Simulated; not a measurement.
# Dy4Co8, PBE +U: a self-consistent calculation at fixed positions

Program: an electronic-structure code (development build), plane waves with its own PAW datasets. The cell matches entry 1540854 of the Crystallography Open Database, at 1.043 times its volume per atom.

## Input

Lengths are in Å, energies in eV and positions fractional. Keys for the starting density, mixing and convergence are left out.

```yaml
crystal:
  lattice:
    - [0.0, 3.6457276, 3.6457276]
    - [3.6457276, 0.0, 3.6457276]
    - [7.29145519, 7.29145519, 0.0]
  atoms:
    - { symbol: Dy, position: [0.0, 0.0, 0.0], spin: 5.0 }
    - { symbol: Dy, position: [0.0, 0.0, 0.5], spin: -5.0 }
    - { symbol: Dy, position: [0.25, 0.25, 0.125], spin: 5.0 }
    - { symbol: Dy, position: [0.25, 0.25, 0.625], spin: -5.0 }
    - { symbol: Co, position: [0.625, 0.625, 0.3125], spin: 3.0 }
    - { symbol: Co, position: [0.625, 0.625, 0.8125], spin: -3.0 }
    - { symbol: Co, position: [0.125, 0.625, 0.3125], spin: 3.0 }
    - { symbol: Co, position: [0.125, 0.625, 0.8125], spin: -3.0 }
    - { symbol: Co, position: [0.625, 0.625, 0.0625], spin: 3.0 }
    - { symbol: Co, position: [0.625, 0.625, 0.5625], spin: -3.0 }
    - { symbol: Co, position: [0.625, 0.125, 0.3125], spin: 3.0 }
    - { symbol: Co, position: [0.625, 0.125, 0.8125], spin: -3.0 }
kpoints:
  mp_grid: { grid: [4, 4, 2], shift: [0.0, 0.0, 0.0] }
magnetization:
  spin_polarized: true
scf:
  occupations: { method: fermi_dirac }
hamiltonian:
  pseudopotentials: { kind: paw }
  xc: pbe
  hubbard:
    projectors: all-electron-ortho-atomic
    sites:
      - { species: Co, l: d, u_eff: 4.03 }
      - { species: Dy, l: f, u_eff: 2.64 }
basis:
  ecutwfc: 420
```

## Result

- Free energy: -83411.3017 eV per cell, -6950.9418 eV per atom (its zero depends on the PAW datasets)
- Energy extrapolated to zero smearing: -83411.0881 eV per cell
- Valence electrons: 216
- k-points at the start of the run: 20 (the crystal's symmetry wasn't imposed)
- Spin: collinear

Electrons near each atom are the smooth valence density's integral over a sphere (radii in Å: Dy 1.40, Co 1.39). The spheres may overlap, only waves up to 11 Å⁻¹ are summed, and the values aren't ionic charges. The spin moments are the program's own, from other spheres that don't overlap.

| Atom | Electrons | Spin moment, μB |
|---|---|---|
| Dy 1 | 17.99 | 4.97 |
| Dy 2 | 17.99 | -4.97 |
| Dy 3 | 17.99 | 4.77 |
| Dy 4 | 17.99 | -4.77 |
| Co 5 | 16.67 | 1.72 |
| Co 6 | 16.67 | -1.72 |
| Co 7 | 16.66 | 1.76 |
| Co 8 | 16.66 | -1.76 |
| Co 9 | 16.62 | 1.84 |
| Co 10 | 16.62 | -1.84 |
| Co 11 | 16.64 | 1.81 |
| Co 12 | 16.64 | -1.81 |

Long-wave Fourier components of the smooth valence density, as its integral over the cell times exp(-iG·r), in electrons:

| h k l | d, Å | Re | Im |
|---|---|---|---|
| 0 1 0 | 4.210 | -10.2 | 10.2 |
| 1 0 0 | 4.210 | -10.2 | 10.2 |
| 1 1 2 | 4.210 | -10.2 | -10.2 |
| 0 0 2 | 4.210 | -10.3 | 10.3 |
| 0 1 2 | 3.646 | 0.00 | -0.07 |
| 1 2 2 | 2.578 | 44.3 | 0.00 |
| 1 -1 0 | 2.578 | 44.3 | 0.00 |
| 2 1 2 | 2.578 | 44.3 | 0.01 |
| 0 1 -2 | 2.578 | 44.3 | -0.01 |
| 1 0 -2 | 2.578 | 44.3 | 0.01 |
| 1 1 4 | 2.578 | 44.3 | 0.00 |
| 2 2 2 | 2.199 | 48.2 | -48.3 |
| 2 1 0 | 2.199 | 48.3 | 48.4 |
| 1 2 0 | 2.199 | 48.2 | 48.3 |

A later search on this cell and these settings reached a lower state, so the state above isn't the ground state. An open f shell has many self-consistent states, and a run often ends in a higher one.
